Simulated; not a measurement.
# Cs2Cu2Np2S6, PBE: a self-consistent calculation at fixed positions

Program: an electronic-structure code (development build), plane waves with its own PAW datasets. The cell matches entry 4303824 of the Crystallography Open Database, at 1.021 times its volume per atom.

## Input

Lengths are in Å, energies in eV and positions fractional. Keys for the starting density, mixing and convergence are left out.

```yaml
crystal:
  lattice:
    - [3.992428, 0.0, 0.0]
    - [1.996214, -7.634597, 0.0]
    - [0.0, 0.0, -10.275135]
  atoms:
    - { symbol: Cs, position: [0.74072, 0.51856, 0.75] }
    - { symbol: Cs, position: [0.25928, 0.48144, 0.25] }
    - { symbol: Cu, position: [0.46559, 0.06882, 0.75] }
    - { symbol: Cu, position: [0.53441, 0.93118, 0.25] }
    - { symbol: Np, position: [0.0, 0.0, 0.0] }
    - { symbol: Np, position: [0.0, 0.0, 0.5] }
    - { symbol: S, position: [0.0545, 0.891, 0.75] }
    - { symbol: S, position: [0.9455, 0.109, 0.25] }
    - { symbol: S, position: [0.3845, 0.231, 0.9432] }
    - { symbol: S, position: [0.6155, 0.769, 0.4432] }
    - { symbol: S, position: [0.6155, 0.769, 0.0568] }
    - { symbol: S, position: [0.3845, 0.231, 0.5568] }
kpoints:
  mp_grid: { grid: [5, 3, 2], shift: [0.0, 0.5, 0.0] }
magnetization:
  spin_polarized: false
scf:
  occupations: { method: fermi_dirac }
  lower_state_search: "off"
hamiltonian:
  pseudopotentials: { kind: paw }
  xc: pbe
basis:
  ecutwfc: 420
```

## Result

- Free energy: -59146.2472 eV per cell, -4928.8539 eV per atom (its zero depends on the PAW datasets)
- Energy extrapolated to zero smearing: -59145.7461 eV per cell
- Valence electrons: 122
- k-points at the start of the run: 16
- Spin: not polarised

Electrons near each atom are the smooth valence density's integral over a sphere (radii in Å: Cs 1.40, Cu 1.40, Np 1.40, S 1.32). The spheres may overlap, only waves up to 11 Å⁻¹ are summed, and the values aren't ionic charges.

| Atom | Electrons |
|---|---|
| Cs 1 | 6.70 |
| Cs 2 | 6.70 |
| Cu 3 | 18.64 |
| Cu 4 | 18.64 |
| Np 5 | 12.08 |
| Np 6 | 12.08 |
| S 7 | 5.44 |
| S 8 | 5.44 |
| S 9 | 5.39 |
| S 10 | 5.39 |
| S 11 | 5.39 |
| S 12 | 5.39 |

Long-wave Fourier components of the smooth valence density, as the integral over the cell of the density times exp(-iG·r), in electrons:

| h k l | d, Å | Re | Im |
|---|---|---|---|
| 0 1 0 | 7.635 | 54.8 | 0.00 |
| 0 1 1 | 6.128 | 13.9 | 0.00 |
| 0 1 -1 | 6.128 | -13.9 | 0.00 |
| 0 0 2 | 5.138 | -19.6 | 0.00 |
| 0 1 2 | 4.262 | -5.63 | 0.00 |
| 0 1 -2 | 4.262 | -5.63 | 0.00 |
| 1 0 0 | 3.863 | -18.5 | 0.00 |
| 1 1 0 | 3.863 | -18.5 | 0.00 |
| 0 2 0 | 3.817 | 33.6 | 0.00 |
| 1 0 1 | 3.616 | 4.02 | 0.00 |
| 1 0 -1 | 3.616 | -4.02 | 0.00 |
| 1 1 1 | 3.616 | -4.02 | 0.00 |
| 1 1 -1 | 3.616 | 4.02 | 0.00 |
| 0 2 1 | 3.578 | 20.0 | 0.00 |

This state isn't known to be the ground state.
